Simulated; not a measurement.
# Bi2, PBE: a self-consistent calculation at fixed positions

Program: an electronic-structure code (development build), plane waves with its own PAW datasets. The cell is strained, with displaced atoms. It was generated, and needn't be a real material.

## Input

Lengths are in Å, energies in eV and positions fractional. Keys for the starting density, mixing and convergence are left out.

```yaml
crystal:
  lattice:
    - [3.219965, 3.038458, 0.160238]
    - [3.322162, -3.149961, -0.037128]
    - [1.068069, -0.119141, -3.144273]
  atoms:
    - { symbol: Bi, position: [0.203283, 0.291874, 0.865115] }
    - { symbol: Bi, position: [0.655355, 0.776633, 0.178124] }
kpoints:
  mp_grid: { grid: [4, 4, 6], shift: [0.5, 0.0, 0.5] }
magnetization:
  spin_polarized: false
scf:
  occupations: { method: fermi_dirac, width: 0.0455 }
  lower_state_search: "off"
hamiltonian:
  pseudopotentials: { kind: paw }
  xc: pbe
basis:
  ecutwfc: 420
```

## Result

- Free energy: -24792.9133 eV per cell, -12396.4567 eV per atom (its zero depends on the PAW datasets)
- Energy extrapolated to zero smearing: -24792.9094 eV per cell
- Valence electrons: 30
- k-points at the start of the run: 48
- Spin: not polarised

Electrons near each atom are the smooth valence density's integral over a sphere (radii in Å: Bi 1.40). The spheres may overlap, only waves up to 11 Å⁻¹ are summed, and the values aren't ionic charges.

| Atom | Electrons |
|---|---|
| Bi 1 | 12.79 |
| Bi 2 | 12.79 |

Long-wave Fourier components of the smooth valence density, as its integral over the cell times exp(-iG·r), in electrons:

| h k l | d, Å | Re | Im |
|---|---|---|---|
| 0 1 0 | 4.414 | -1.00 | 0.22 |
| 1 0 0 | 4.362 | -2.90 | -1.38 |
| 0 0 1 | 3.159 | 9.13 | -1.25 |
| 1 1 0 | 3.117 | -15.6 | -3.63 |
| 1 -1 0 | 3.088 | 12.8 | 9.89 |
| 0 1 1 | 2.959 | 11.7 | -4.29 |
| 1 0 1 | 2.788 | 10.2 | 3.25 |
| 1 1 1 | 2.657 | -9.61 | -0.90 |
| 1 0 -1 | 2.377 | -8.85 | -5.80 |
| 0 1 -1 | 2.301 | -9.50 | 0.76 |
| 1 -1 -1 | 2.283 | 3.56 | 3.63 |
| 0 2 0 | 2.207 | -9.40 | 4.31 |
| 2 0 0 | 2.181 | -6.12 | -7.53 |
| 1 -1 1 | 2.140 | 5.40 | 3.12 |

This state isn't known to be the ground state.
